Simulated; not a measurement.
# Ba4Hg4Ge4Se16, a composed functional: a self-consistent calculation at fixed positions

Program: an electronic-structure code (development build), plane waves with its own PAW datasets. The cell is disordered. It was generated, and needn't be a real material.

## Input

Lengths are in Å, energies in eV and positions fractional. Keys for the starting density, mixing and convergence are left out.

```yaml
crystal:
  lattice:
    - [8.246534, -0.19365, 0.545727]
    - [0.750194, 10.318294, 0.875387]
    - [-1.296516, 1.515848, 10.080133]
  atoms:
    - { symbol: Ba, position: [0.104963, 0.671367, 0.751586] }
    - { symbol: Ba, position: [0.260905, 0.762475, 0.106313] }
    - { symbol: Ba, position: [0.603277, 0.999877, 0.822611] }
    - { symbol: Ba, position: [0.948833, 0.961544, 0.415815] }
    - { symbol: Hg, position: [0.649651, 0.882203, 0.182478] }
    - { symbol: Hg, position: [0.3176, 0.276803, 0.677164] }
    - { symbol: Hg, position: [0.841185, 0.294578, 0.444078] }
    - { symbol: Hg, position: [0.541453, 0.469512, 0.124056] }
    - { symbol: Ge, position: [0.987073, 0.171404, 0.101235] }
    - { symbol: Ge, position: [0.346602, 0.977016, 0.314501] }
    - { symbol: Ge, position: [0.706699, 0.759596, 0.638375] }
    - { symbol: Ge, position: [0.833829, 0.570684, 0.481516] }
    - { symbol: Se, position: [0.532596, 0.159673, 0.43443] }
    - { symbol: Se, position: [0.922394, 0.451284, 0.993417] }
    - { symbol: Se, position: [0.975579, 0.364869, 0.702652] }
    - { symbol: Se, position: [0.846191, 0.729194, 0.02457] }
    - { symbol: Se, position: [0.006502, 0.03672, 0.734276] }
    - { symbol: Se, position: [0.286844, 0.372221, 0.92715] }
    - { symbol: Se, position: [0.519064, 0.666171, 0.866195] }
    - { symbol: Se, position: [0.972382, 0.513406, 0.249259] }
    - { symbol: Se, position: [0.384167, 0.863732, 0.587413] }
    - { symbol: Se, position: [0.23007, 0.100028, 0.934548] }
    - { symbol: Se, position: [0.231882, 0.325251, 0.384892] }
    - { symbol: Se, position: [0.201564, 0.584275, 0.451223] }
    - { symbol: Se, position: [0.460674, 0.19294, 0.144456] }
    - { symbol: Se, position: [0.681365, 0.279565, 0.947199] }
    - { symbol: Se, position: [0.512292, 0.696573, 0.405899] }
    - { symbol: Se, position: [0.502985, 0.515822, 0.66206] }
kpoints:
  mp_grid: { grid: [3, 2, 2], shift: [0.5, 0.0, 0.0] }
magnetization:
  spin_polarized: false
scf:
  occupations: { method: fermi_dirac }
  lower_state_search: "off"
hamiltonian:
  pseudopotentials: { kind: paw }
  xc:
    exchange: { pbe: { weight: 1.0, kappa: 0.608, mu: 0.1008 } }
    correlation: { pbe: { weight: 1.0, beta: 0.0665 } }
basis:
  ecutwfc: 420
```

## Result

- Free energy: -181156.4573 eV per cell, -6469.8735 eV per atom (its zero depends on the PAW datasets)
- Energy extrapolated to zero smearing: -181156.1348 eV per cell
- Valence electrons: 432
- k-points at the start of the run: 8
- Spin: not polarised

Electrons near each atom are the smooth valence density's integral over a sphere (radii in Å: Ba 1.40, Hg 1.40, Ge 1.40, Se 1.40). The spheres may overlap, only waves up to 11 Å⁻¹ are summed, and the values aren't ionic charges.

| Atom | Electrons |
|---|---|
| Ba 1 | 7.30 |
| Ba 2 | 7.29 |
| Ba 3 | 7.29 |
| Ba 4 | 7.27 |
| Hg 5 | 18.49 |
| Hg 6 | 18.44 |
| Hg 7 | 18.44 |
| Hg 8 | 18.47 |
| Ge 9 | 12.35 |
| Ge 10 | 12.53 |
| Ge 11 | 12.49 |
| Ge 12 | 12.45 |
| Se 13 | 14.66 |
| Se 14 | 14.65 |
| Se 15 | 14.68 |
| Se 16 | 14.75 |
| Se 17 | 14.70 |
| Se 18 | 14.68 |
| Se 19 | 14.74 |
| Se 20 | 14.66 |
| Se 21 | 14.80 |
| Se 22 | 14.72 |
| Se 23 | 14.61 |
| Se 24 | 14.70 |
| Se 25 | 14.67 |
| Se 26 | 14.68 |
| Se 27 | 14.73 |
| Se 28 | 14.62 |

Long-wave Fourier components of the smooth valence density, as its integral over the cell times exp(-iG·r), in electrons:

| h k l | d, Å | Re | Im |
|---|---|---|---|
| 0 1 0 | 10.102 | -43.8 | -30.7 |
| 0 0 1 | 9.992 | -5.59 | -3.04 |
| 1 0 0 | 8.229 | -31.3 | -1.87 |
| 0 1 1 | 8.067 | 6.26 | -22.8 |
| 1 1 0 | 6.612 | -47.2 | -35.1 |
| 1 0 -1 | 6.612 | -11.5 | 5.62 |
| 0 1 -1 | 6.420 | 0.46 | -12.0 |
| 1 -1 0 | 6.171 | 13.2 | 11.7 |
| 1 0 1 | 6.121 | 19.2 | 24.1 |
| 1 -1 -1 | 5.782 | 42.7 | -63.1 |
| 1 1 1 | 5.740 | 13.7 | 27.0 |
| 1 1 -1 | 5.313 | -9.22 | -11.7 |
| 0 2 0 | 5.051 | -20.5 | 4.85 |
| 0 0 2 | 4.996 | 30.0 | -3.09 |

This state isn't known to be the ground state.
